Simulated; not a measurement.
# Cu2K2O4PbBSc3, PBE: a self-consistent calculation at fixed positions

Program: an electronic-structure code (development build), plane waves with its own PAW datasets. The cell is a stack of two films. It was generated, and needn't be a real material.

## Input

Lengths are in Å, energies in eV and positions fractional. Keys for the starting density, mixing and convergence are left out.

```yaml
crystal:
  lattice:
    - [4.942561, -0.028068, 0.039633]
    - [-0.025155, 4.448767, -0.045163]
    - [0.091547, -0.116402, 11.373348]
  atoms:
    - { symbol: Cu, position: [0.718135, 0.446524, 0.063359] }
    - { symbol: Cu, position: [0.221119, 0.455472, 0.065563] }
    - { symbol: K, position: [0.716935, 0.961581, 0.27134] }
    - { symbol: K, position: [0.211597, 0.460665, 0.376242] }
    - { symbol: O, position: [0.983445, 0.961588, 0.472207] }
    - { symbol: O, position: [0.510985, 0.475543, 0.162915] }
    - { symbol: O, position: [0.974332, 0.478001, 0.17031] }
    - { symbol: O, position: [0.451091, 0.967852, 0.467651] }
    - { symbol: Pb, position: [0.003854, 0.260999, 0.857897] }
    - { symbol: B, position: [0.509255, 0.762667, 0.687914] }
    - { symbol: Sc, position: [0.490921, 0.764601, 0.8736] }
    - { symbol: Sc, position: [0.520462, 0.255896, 0.672778] }
    - { symbol: Sc, position: [0.978101, 0.731869, 0.658401] }
kpoints:
  mp_grid: { grid: [4, 4, 2], shift: [0.0, 0.5, 0.0] }
magnetization:
  spin_polarized: false
scf:
  occupations: { method: fermi_dirac }
  lower_state_search: "off"
hamiltonian:
  pseudopotentials: { kind: paw }
  xc: pbe
basis:
  ecutwfc: 420
```

## Result

- Free energy: -37059.2781 eV per cell, -2850.7137 eV per atom (its zero depends on the PAW datasets)
- Energy extrapolated to zero smearing: -37059.1464 eV per cell
- Valence electrons: 130
- k-points at the start of the run: 16
- Spin: not polarised

Electrons near each atom are the smooth valence density's integral over a sphere (radii in Å: Cu 1.40, K 1.40, O 0.95, Pb 1.40, B 1.15, Sc 1.40). The spheres may overlap, only waves up to 11 Å⁻¹ are summed, and the values aren't ionic charges.

| Atom | Electrons |
|---|---|
| Cu 1 | 20.49 |
| Cu 2 | 19.61 |
| K 3 | 7.89 |
| K 4 | 7.89 |
| O 5 | 5.37 |
| O 6 | 5.92 |
| O 7 | 5.75 |
| O 8 | 5.33 |
| Pb 9 | 12.15 |
| B 10 | 2.86 |
| Sc 11 | 9.55 |
| Sc 12 | 9.64 |
| Sc 13 | 9.46 |

Long-wave Fourier components of the smooth valence density, as its integral over the cell times exp(-iG·r), in electrons:

| h k l | d, Å | Re | Im |
|---|---|---|---|
| 0 0 1 | 11.370 | 25.2 | -3.02 |
| 0 0 2 | 5.685 | 8.52 | -18.4 |
| 1 0 0 | 4.942 | -0.04 | 1.85 |
| 1 0 1 | 4.559 | 0.36 | 3.72 |
| 1 0 -1 | 4.506 | -1.70 | 3.79 |
| 0 1 0 | 4.448 | -32.6 | -9.07 |
| 0 1 -1 | 4.171 | -35.7 | -29.8 |
| 0 1 1 | 4.114 | -43.4 | 3.19 |
| 0 0 3 | 3.790 | 1.83 | -25.5 |
| 1 0 2 | 3.760 | 9.55 | -4.35 |
| 1 0 -2 | 3.701 | -6.06 | -11.7 |
| 0 1 -2 | 3.538 | -7.19 | -33.6 |
| 0 1 2 | 3.469 | -15.8 | 26.1 |
| 1 -1 0 | 3.324 | -2.16 | 12.1 |

This state isn't known to be the ground state.
